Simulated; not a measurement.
# ThAu2In, r2SCAN: a self-consistent calculation at fixed positions

Program: an electronic-structure code (development build), plane waves with its own PAW datasets. The cell is strained, with displaced atoms. It was generated, and needn't be a real material.

## Input

Lengths are in Å, energies in eV and positions fractional. Keys for the starting density, mixing and convergence are left out.

```yaml
crystal:
  lattice:
    - [0.015388, 3.443633, 3.566221]
    - [3.549405, -0.044618, 3.626227]
    - [3.476266, 3.4305, 0.028521]
  atoms:
    - { symbol: Th, position: [0.539771, 0.47606, 0.520796] }
    - { symbol: Au, position: [0.343105, 0.178498, 0.269077] }
    - { symbol: Au, position: [0.613583, 0.828931, 0.807276] }
    - { symbol: In, position: [0.025294, 0.026519, 0.918282] }
kpoints:
  mp_grid: { grid: [5, 4, 5], shift: [0.5, 0.0, 0.5] }
magnetization:
  spin_polarized: false
scf:
  occupations: { method: gaussian, width: 0.0264 }
  lower_state_search: "off"
hamiltonian:
  pseudopotentials: { kind: paw }
  xc: r2scan
basis:
  ecutwfc: 500
```

## Result

- Free energy: -45184.3096 eV per cell, -11296.0774 eV per atom (its zero depends on the PAW datasets)
- Energy extrapolated to zero smearing: -45184.3091 eV per cell
- Valence electrons: 63
- k-points at the start of the run: 51
- Spin: not polarised

Electrons near each atom are the smooth valence density's integral over a sphere (radii in Å: Th 1.40, Au 1.40, In 1.40). The spheres may overlap, only waves up to 11 Å⁻¹ are summed, and the values aren't ionic charges.

| Atom | Electrons |
|---|---|
| Th 1 | 8.63 |
| Au 2 | 18.12 |
| Au 3 | 18.23 |
| In 4 | 11.77 |

Long-wave Fourier components of the smooth valence density, as its integral over the cell times exp(-iG·r), in electrons:

| h k l | d, Å | Re | Im |
|---|---|---|---|
| 0 1 0 | 4.126 | 16.4 | -2.86 |
| 1 1 1 | 4.056 | 6.93 | 2.72 |
| 1 0 0 | 4.035 | -15.5 | -2.52 |
| 0 0 1 | 4.014 | 5.47 | 4.57 |
| 1 1 0 | 3.581 | -12.5 | -6.24 |
| 0 1 1 | 3.504 | -8.17 | 8.73 |
| 1 0 1 | 3.459 | -9.11 | 3.33 |
| 1 2 1 | 2.536 | 27.2 | -2.85 |
| 0 1 -1 | 2.499 | 24.8 | 0.61 |
| 1 -1 0 | 2.482 | 15.4 | 0.26 |
| 2 1 1 | 2.477 | 21.0 | -0.78 |
| 1 0 -1 | 2.474 | 19.1 | 0.54 |
| 1 1 2 | 2.442 | 24.3 | -3.59 |
| 1 2 0 | 2.172 | -0.27 | -2.92 |

This state isn't known to be the ground state.
